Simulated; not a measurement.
# Hg6Si2O7, r2SCAN: a self-consistent calculation at fixed positions

Program: an electronic-structure code (development build), plane waves with its own PAW datasets. The cell is strained, with displaced atoms. It was generated, and needn't be a real material.

## Input

Lengths are in Å, energies in eV and positions fractional. Keys for the starting density, mixing and convergence are left out.

```yaml
crystal:
  lattice:
    - [5.936735, 3.912605, -0.012788]
    - [5.966265, -3.957816, -0.05175]
    - [2.276551, -0.036772, -5.6644]
  atoms:
    - { symbol: Hg, position: [0.111532, 0.113863, 0.954326] }
    - { symbol: Hg, position: [0.88968, 0.887713, 0.046745] }
    - { symbol: Hg, position: [0.361354, 0.869344, 0.415953] }
    - { symbol: Hg, position: [0.123542, 0.642883, 0.578998] }
    - { symbol: Hg, position: [0.642411, 0.130777, 0.573896] }
    - { symbol: Hg, position: [0.870947, 0.355769, 0.427142] }
    - { symbol: Si, position: [0.652734, 0.653194, 0.892982] }
    - { symbol: Si, position: [0.352906, 0.353911, 0.102365] }
    - { symbol: O, position: [0.303582, 0.304054, 0.886627] }
    - { symbol: O, position: [0.69563, 0.699383, 0.116542] }
    - { symbol: O, position: [0.472134, 0.142966, 0.271487] }
    - { symbol: O, position: [0.858032, 0.523729, 0.727236] }
    - { symbol: O, position: [0.523077, 0.856651, 0.724337] }
    - { symbol: O, position: [0.146492, 0.477821, 0.271833] }
    - { symbol: O, position: [0.499829, 0.496993, 0.000645] }
kpoints:
  mp_grid: { grid: [3, 3, 3], shift: [0.0, 0.5, 0.5] }
magnetization:
  spin_polarized: false
scf:
  occupations: { method: cold, width: 0.1578 }
  lower_state_search: "off"
hamiltonian:
  pseudopotentials: { kind: paw }
  xc: r2scan
basis:
  ecutwfc: 500
```

## Result

- Free energy: -88227.5943 eV per cell, -5881.8396 eV per atom (its zero depends on the PAW datasets)
- Energy extrapolated to zero smearing: -88227.5943 eV per cell
- Valence electrons: 170
- k-points at the start of the run: 14
- Spin: not polarised

Electrons near each atom are the smooth valence density's integral over a sphere (radii in Å: Hg 1.40, Si 1.40, O 0.95). The spheres may overlap, only waves up to 11 Å⁻¹ are summed, and the values aren't ionic charges.

| Atom | Electrons |
|---|---|
| Hg 1 | 18.57 |
| Hg 2 | 18.57 |
| Hg 3 | 18.54 |
| Hg 4 | 18.55 |
| Hg 5 | 18.55 |
| Hg 6 | 18.54 |
| Si 7 | 6.92 |
| Si 8 | 7.40 |
| O 9 | 5.79 |
| O 10 | 5.79 |
| O 11 | 5.81 |
| O 12 | 5.80 |
| O 13 | 5.80 |
| O 14 | 5.79 |
| O 15 | 5.97 |

Long-wave Fourier components of the smooth valence density, as the integral over the cell of the density times exp(-iG·r), in electrons:

| h k l | d, Å | Re | Im |
|---|---|---|---|
| 0 1 0 | 6.415 | 12.2 | -0.18 |
| 1 0 0 | 6.395 | 12.5 | 0.32 |
| 0 0 1 | 5.652 | -13.0 | -0.58 |
| 1 1 0 | 5.510 | -6.30 | 0.29 |
| 1 1 1 | 5.002 | -10.5 | -0.22 |
| 0 1 1 | 4.821 | 12.8 | -0.88 |
| 1 0 1 | 4.763 | 11.3 | 0.03 |
| 1 -1 0 | 3.935 | -21.3 | 0.02 |
| 1 0 -1 | 3.850 | 11.9 | -2.48 |
| 0 1 -1 | 3.829 | 10.9 | 1.25 |
| 1 2 1 | 3.440 | -4.68 | -0.13 |
| 2 1 1 | 3.413 | -3.83 | -0.98 |
| 1 1 -1 | 3.361 | 5.40 | 0.32 |
| 1 2 0 | 3.333 | -0.81 | -1.35 |

This state isn't known to be the ground state.
